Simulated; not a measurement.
# Sb2Cl10, PBE: a self-consistent calculation at fixed positions

Program: an electronic-structure code (development build), plane waves with its own PAW datasets. The cell is strained, with displaced atoms. It was generated, and needn't be a real material.

## Input

Lengths are in Å, energies in eV and positions fractional. Keys for the starting density, mixing and convergence are left out.

```yaml
crystal:
  lattice:
    - [7.608302, 0.004631, -0.12759]
    - [-3.80014, 6.515378, 0.184552]
    - [-0.136637, 0.149325, 8.061566]
  atoms:
    - { symbol: Sb, position: [0.615885, 0.324267, 0.744491] }
    - { symbol: Sb, position: [0.307673, 0.692726, 0.250635] }
    - { symbol: Cl, position: [0.808212, 0.701281, 0.738249] }
    - { symbol: Cl, position: [0.164711, 0.890763, 0.235031] }
    - { symbol: Cl, position: [0.317609, 0.165353, 0.757605] }
    - { symbol: Cl, position: [0.128276, 0.314115, 0.270436] }
    - { symbol: Cl, position: [0.884085, 0.210208, 0.734459] }
    - { symbol: Cl, position: [0.719151, 0.833423, 0.243222] }
    - { symbol: Cl, position: [0.647335, 0.29991, 0.479616] }
    - { symbol: Cl, position: [0.315192, 0.647357, 0.997981] }
    - { symbol: Cl, position: [0.664525, 0.354576, 0.053653] }
    - { symbol: Cl, position: [0.33211, 0.685028, 0.527522] }
kpoints:
  mp_grid: { grid: [3, 3, 3], shift: [0.0, 0.5, 0.0] }
magnetization:
  spin_polarized: false
scf:
  occupations: { method: fermi_dirac }
  lower_state_search: "off"
hamiltonian:
  pseudopotentials: { kind: paw }
  xc: pbe
basis:
  ecutwfc: 420
```

## Result

- Free energy: -23767.4736 eV per cell, -1980.6228 eV per atom (its zero depends on the PAW datasets)
- Energy extrapolated to zero smearing: -23767.4722 eV per cell
- Valence electrons: 100
- k-points at the start of the run: 14
- Spin: not polarised

Electrons near each atom are the smooth valence density's integral over a sphere (radii in Å: Sb 1.40, Cl 1.28). The spheres may overlap, only waves up to 11 Å⁻¹ are summed, and the values aren't ionic charges.

| Atom | Electrons |
|---|---|
| Sb 1 | 13.60 |
| Sb 2 | 13.44 |
| Cl 3 | 6.13 |
| Cl 4 | 6.22 |
| Cl 5 | 6.52 |
| Cl 6 | 6.15 |
| Cl 7 | 6.11 |
| Cl 8 | 6.07 |
| Cl 9 | 6.31 |
| Cl 10 | 6.38 |
| Cl 11 | 6.13 |
| Cl 12 | 6.25 |

Long-wave Fourier components of the smooth valence density, as the integral over the cell of the density times exp(-iG·r), in electrons:

| h k l | d, Å | Re | Im |
|---|---|---|---|
| 0 0 1 | 8.054 | -1.44 | -1.88 |
| 1 0 0 | 6.574 | -15.9 | -3.26 |
| 1 -1 0 | 6.562 | -13.8 | -3.96 |
| 0 1 0 | 6.514 | -13.9 | -1.44 |
| 1 -1 -1 | 5.211 | -20.8 | -6.62 |
| 0 1 1 | 5.159 | 25.1 | -0.77 |
| 1 0 -1 | 5.119 | 23.5 | 4.29 |
| 1 0 1 | 5.067 | -22.5 | -6.35 |
| 0 1 -1 | 4.976 | -27.8 | 4.40 |
| 1 -1 1 | 4.972 | 24.0 | 4.46 |
| 0 0 2 | 4.027 | -31.0 | -5.26 |
| 2 -1 0 | 3.803 | 26.8 | 18.4 |
| 1 1 0 | 3.775 | 27.4 | 0.91 |
| 1 -2 0 | 3.768 | 28.8 | -0.35 |

This state isn't known to be the ground state.
